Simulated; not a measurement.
# Cl8Tl2PdMo2, r2SCAN: a self-consistent calculation at fixed positions

Program: an electronic-structure code (development build), plane waves with its own PAW datasets. The cell is a known structure type with other elements put in, then strained and with its atoms displaced. It was generated, and needn't be a real material.

## Input

Lengths are in Å, energies in eV and positions fractional. Keys for the starting density, mixing and convergence are left out.

```yaml
crystal:
  lattice:
    - [5.665496, 3.351705, -0.137]
    - [5.712339, -3.430784, -0.104144]
    - [3.427412, 0.022478, -9.000735]
  atoms:
    - { symbol: Cl, position: [0.894884, 0.90888, 0.701998] }
    - { symbol: Cl, position: [0.097355, 0.098316, 0.303105] }
    - { symbol: Tl, position: [0.38718, 0.417758, 0.837378] }
    - { symbol: Tl, position: [0.606815, 0.600714, 0.157806] }
    - { symbol: Pd, position: [0.979467, 0.995916, 0.011668] }
    - { symbol: Cl, position: [0.328116, 0.367332, 0.505869] }
    - { symbol: Cl, position: [0.664009, 0.637239, 0.502731] }
    - { symbol: Mo, position: [0.142819, 0.151308, 0.591459] }
    - { symbol: Mo, position: [0.872558, 0.836317, 0.396311] }
    - { symbol: Cl, position: [0.869199, 0.385321, 0.872871] }
    - { symbol: Cl, position: [0.651985, 0.073946, 0.135527] }
    - { symbol: Cl, position: [0.103742, 0.637394, 0.116731] }
    - { symbol: Cl, position: [0.362027, 0.930294, 0.862596] }
kpoints:
  mp_grid: { grid: [3, 3, 2], shift: [0.5, 0.0, 0.0] }
magnetization:
  spin_polarized: false
scf:
  occupations: { method: fermi_dirac, width: 0.0289 }
  lower_state_search: "off"
hamiltonian:
  pseudopotentials: { kind: paw }
  xc: r2scan
basis:
  ecutwfc: 500
```

## Result

- Free energy: -48508.8511 eV per cell, -3731.4501 eV per atom (its zero depends on the PAW datasets)
- Energy extrapolated to zero smearing: -48508.8239 eV per cell
- Valence electrons: 128
- k-points at the start of the run: 10
- Spin: not polarised

Electrons near each atom are the smooth valence density's integral over a sphere (radii in Å: Cl 1.28, Tl 1.40, Pd 1.40, Mo 1.40). The spheres may overlap, only waves up to 11 Å⁻¹ are summed, and the values aren't ionic charges.

| Atom | Electrons |
|---|---|
| Cl 1 | 6.17 |
| Cl 2 | 6.18 |
| Tl 3 | 11.11 |
| Tl 4 | 11.11 |
| Pd 5 | 17.91 |
| Cl 6 | 6.39 |
| Cl 7 | 6.35 |
| Mo 8 | 12.39 |
| Mo 9 | 12.37 |
| Cl 10 | 6.21 |
| Cl 11 | 6.54 |
| Cl 12 | 6.37 |
| Cl 13 | 6.22 |

Long-wave Fourier components of the smooth valence density, as its integral over the cell times exp(-iG·r), in electrons:

| h k l | d, Å | Re | Im |
|---|---|---|---|
| 0 0 1 | 8.926 | 9.40 | -1.04 |
| 0 1 0 | 5.748 | 15.0 | 2.28 |
| 1 0 0 | 5.662 | 19.6 | 2.14 |
| 1 1 1 | 5.543 | 26.2 | 2.15 |
| 0 1 1 | 5.332 | 17.6 | -0.67 |
| 1 0 1 | 5.313 | 14.9 | 0.87 |
| 1 1 0 | 5.273 | 12.7 | 2.25 |
| 0 0 2 | 4.463 | 14.0 | -2.01 |
| 0 1 -1 | 4.452 | -13.0 | 3.61 |
| 1 0 -1 | 4.382 | -15.2 | 5.95 |
| 1 1 2 | 4.293 | -4.27 | -0.74 |
| 1 1 -1 | 3.938 | 19.4 | 3.37 |
| 1 0 2 | 3.929 | 14.8 | -0.77 |
| 0 1 2 | 3.916 | 8.65 | -2.86 |

This state isn't known to be the ground state.
